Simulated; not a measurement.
# Os4Se8, a composed functional: a self-consistent calculation at fixed positions

Program: an electronic-structure code (development build), plane waves with its own PAW datasets. The cell is a known structure type with other elements put in, at an estimated volume. It was generated, and needn't be a real material.

## Input

Lengths are in Å, energies in eV and positions fractional. Keys for the starting density, mixing and convergence are left out.

```yaml
crystal:
  lattice:
    - [5.989131, 0.0, 0.0]
    - [0.0, 5.989131, 0.0]
    - [0.0, 0.0, 5.989131]
  atoms:
    - { symbol: Os, position: [0.0, 0.0, 0.0] }
    - { symbol: Os, position: [0.5, 0.0, 0.5] }
    - { symbol: Os, position: [0.5, 0.5, 0.0] }
    - { symbol: Os, position: [0.0, 0.5, 0.5] }
    - { symbol: Se, position: [0.38616, 0.38616, 0.38616] }
    - { symbol: Se, position: [0.11384, 0.61384, 0.88616] }
    - { symbol: Se, position: [0.88616, 0.11384, 0.61384] }
    - { symbol: Se, position: [0.61384, 0.88616, 0.11384] }
    - { symbol: Se, position: [0.61384, 0.61384, 0.61384] }
    - { symbol: Se, position: [0.88616, 0.38616, 0.11384] }
    - { symbol: Se, position: [0.11384, 0.88616, 0.38616] }
    - { symbol: Se, position: [0.38616, 0.11384, 0.88616] }
kpoints:
  mp_grid: { grid: [3, 3, 3], shift: [0.0, 0.0, 0.0] }
magnetization:
  spin_polarized: false
scf:
  occupations: { method: fermi_dirac }
  lower_state_search: "off"
hamiltonian:
  pseudopotentials: { kind: paw }
  xc: { exchange: r2scan, correlation: pbe }
basis:
  ecutwfc: 500
```

## Result

- Free energy: -89406.9054 eV per cell, -7450.5754 eV per atom (its zero depends on the PAW datasets)
- Energy extrapolated to zero smearing: -89406.9033 eV per cell
- Valence electrons: 192
- k-points at the start of the run: 4
- Spin: not polarised

Electrons near each atom are the smooth valence density's integral over a sphere (radii in Å: Os 1.40, Se 1.40). The spheres may overlap, only waves up to 11 Å⁻¹ are summed, and the values aren't ionic charges.

| Atom | Electrons |
|---|---|
| Os 1 | 15.06 |
| Os 2 | 15.06 |
| Os 3 | 15.06 |
| Os 4 | 15.06 |
| Se 5 | 15.33 |
| Se 6 | 15.33 |
| Se 7 | 15.33 |
| Se 8 | 15.33 |
| Se 9 | 15.33 |
| Se 10 | 15.33 |
| Se 11 | 15.33 |
| Se 12 | 15.33 |

Long-wave Fourier components of the smooth valence density, as the integral over the cell of the density times exp(-iG·r), in electrons:

| h k l | d, Å | Re | Im |
|---|---|---|---|
| 1 1 1 | 3.458 | 1.19 | 0.00 |
| 1 1 -1 | 3.458 | 1.19 | 0.00 |
| 1 -1 1 | 3.458 | 1.19 | 0.00 |
| 1 -1 -1 | 3.458 | 1.19 | 0.00 |
| 0 0 2 | 2.995 | 48.6 | 0.00 |
| 0 2 0 | 2.995 | 48.6 | 0.00 |
| 2 0 0 | 2.995 | 48.6 | 0.00 |
| 0 2 1 | 2.678 | 51.9 | 0.00 |
| 0 2 -1 | 2.678 | -51.9 | 0.00 |
| 1 0 2 | 2.678 | 51.9 | 0.00 |
| 1 0 -2 | 2.678 | -51.9 | 0.00 |
| 2 1 0 | 2.678 | 51.9 | 0.00 |
| 2 -1 0 | 2.678 | -51.9 | 0.00 |
| 1 1 2 | 2.445 | -36.7 | 0.00 |

This state isn't known to be the ground state.
